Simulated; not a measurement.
# NaCrS2, a composed functional: a self-consistent calculation at fixed positions

Program: an electronic-structure code (development build), plane waves with its own PAW datasets. The cell is strained, with displaced atoms. It was generated, and needn't be a real material.

## Input

Lengths are in Å, energies in eV and positions fractional. Keys for the starting density, mixing and convergence are left out.

```yaml
crystal:
  lattice:
    - [3.642795, -0.00363, -0.011337]
    - [-1.824542, 3.138204, 0.010372]
    - [-1.843024, 1.057138, 6.589988]
  atoms:
    - { symbol: Na, position: [0.518152, 0.492377, 0.510819], spin: 0.0 }
    - { symbol: Cr, position: [0.995046, 0.004911, 0.997706], spin: 3.0 }
    - { symbol: S, position: [0.294897, 0.753643, 0.800999], spin: 0.0 }
    - { symbol: S, position: [0.742778, 0.290681, 0.21346], spin: 0.0 }
kpoints:
  mp_grid: { grid: [4, 4, 2], shift: [0, 0, 0] }
magnetization:
  spin_polarized: true
scf:
  occupations: { method: cold, width: 0.1108 }
hamiltonian:
  pseudopotentials: { kind: paw }
  xc: { exchange: pbesol, correlation: pbesol, exx: { coeff: 0.101 } }
basis:
  ecutwfc: 420
```

## Result

The hybrid ran on the mesh above. Its free energy and density were then corrected to a 6×6×3 mesh, by adding the change that a PBEsol run showed between the two meshes.

- Free energy: -6607.6065 eV per cell, -1651.9016 eV per atom (its zero depends on the PAW datasets)
- Valence electrons: 35
- k-points at the start of the run: 20
- Spin: collinear
- Total spin moment of the cell: about 3.0 μB

Electrons near each atom are the smooth valence density's integral over a sphere (radii in Å: Na 1.40, Cr 1.40, S 1.32). The spheres may overlap, only waves up to 11 Å⁻¹ are summed, and the values aren't ionic charges. The spin moments are the program's own, from other spheres that don't overlap.

| Atom | Electrons | Spin moment, μB |
|---|---|---|
| Na 1 | 8.30 | 0.00 |
| Cr 2 | 13.13 | 2.83 |
| S 3 | 5.39 | -0.09 |
| S 4 | 5.33 | -0.10 |

Long-wave Fourier components of the smooth valence density, as the integral over the cell of the density times exp(-iG·r), in electrons:

| h k l | d, Å | Re | Im |
|---|---|---|---|
| 0 0 1 | 6.583 | 7.20 | 0.59 |
| 0 0 2 | 3.291 | 11.4 | -0.18 |
| 1 -1 -1 | 3.117 | 2.84 | 1.10 |
| 1 0 0 | 3.106 | 1.89 | 1.16 |
| 0 1 0 | 3.096 | 2.12 | -0.52 |
| 1 0 -1 | 3.002 | 10.7 | 0.25 |
| 1 -1 0 | 2.997 | 10.7 | -0.61 |
| 0 1 1 | 2.992 | 10.8 | 0.70 |
| 1 -1 -2 | 2.666 | 18.8 | 0.56 |
| 1 0 1 | 2.649 | 18.4 | -1.35 |
| 0 1 -1 | 2.644 | 18.5 | -0.01 |
| 1 0 -2 | 2.466 | 0.71 | -0.06 |
| 0 1 2 | 2.460 | 0.61 | 0.85 |
| 1 -1 1 | 2.456 | 0.32 | 2.04 |

This state isn't known to be the ground state. The atoms' spin moments are those before the correction to the finer mesh. A hybrid can settle in a wrong state on a partly filled d or f shell, so these values are doubtful.
